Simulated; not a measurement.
# TbS2Rb, PBE: a self-consistent calculation at fixed positions

Program: an electronic-structure code (development build), plane waves with its own PAW datasets. The cell is strained, with displaced atoms. It was generated, and needn't be a real material.

## Input

Lengths are in Å, energies in eV and positions fractional. Keys for the starting density, mixing and convergence are left out.

```yaml
crystal:
  lattice:
    - [2.066405, 3.590545, -0.014198]
    - [-2.070365, 3.59283, -0.020326]
    - [-2.057593, 1.161118, 7.720461]
  atoms:
    - { symbol: Tb, position: [0.424749, 0.042314, 0.492248] }
    - { symbol: S, position: [0.241741, 0.517891, 0.73037] }
    - { symbol: S, position: [0.754678, 0.445269, 0.321927] }
    - { symbol: Rb, position: [0.033026, 0.94822, 0.00816] }
kpoints:
  mp_grid: { grid: [5, 5, 3], shift: [0.5, 0.5, 0.0] }
magnetization:
  spin_polarized: false
scf:
  occupations: { method: fermi_dirac }
  lower_state_search: "off"
hamiltonian:
  pseudopotentials: { kind: paw }
  xc: pbe
basis:
  ecutwfc: 420
```

## Result

- Free energy: -15016.6244 eV per cell, -3754.1561 eV per atom (its zero depends on the PAW datasets)
- Energy extrapolated to zero smearing: -15016.2055 eV per cell
- Valence electrons: 40
- k-points at the start of the run: 38
- Spin: not polarised

Electrons near each atom are the smooth valence density's integral over a sphere (radii in Å: Tb 1.40, S 1.32, Rb 1.40). The spheres may overlap, only waves up to 11 Å⁻¹ are summed, and the values aren't ionic charges.

| Atom | Electrons |
|---|---|
| Tb 1 | 16.77 |
| S 2 | 5.24 |
| S 3 | 5.40 |
| Rb 4 | 7.49 |

Long-wave Fourier components of the smooth valence density, as its integral over the cell times exp(-iG·r), in electrons:

| h k l | d, Å | Re | Im |
|---|---|---|---|
| 0 0 1 | 7.729 | -12.5 | -0.67 |
| 0 0 2 | 3.865 | 12.9 | 2.85 |
| 1 1 0 | 3.554 | -6.37 | -1.94 |
| 0 1 1 | 3.540 | -7.37 | 4.17 |
| 1 0 0 | 3.540 | -6.28 | -6.92 |
| 0 1 0 | 3.433 | 10.5 | -2.55 |
| 1 0 -1 | 3.425 | 10.1 | 3.38 |
| 1 1 1 | 3.421 | 10.6 | 3.79 |
| 1 1 -1 | 3.066 | 20.6 | 4.04 |
| 1 0 1 | 3.045 | 19.4 | 3.92 |
| 0 1 2 | 3.040 | 20.8 | -2.14 |
| 0 1 -1 | 2.847 | -4.68 | 5.58 |
| 1 0 -2 | 2.838 | -4.18 | -3.70 |
| 1 1 2 | 2.826 | -4.94 | -3.65 |

This state isn't known to be the ground state.
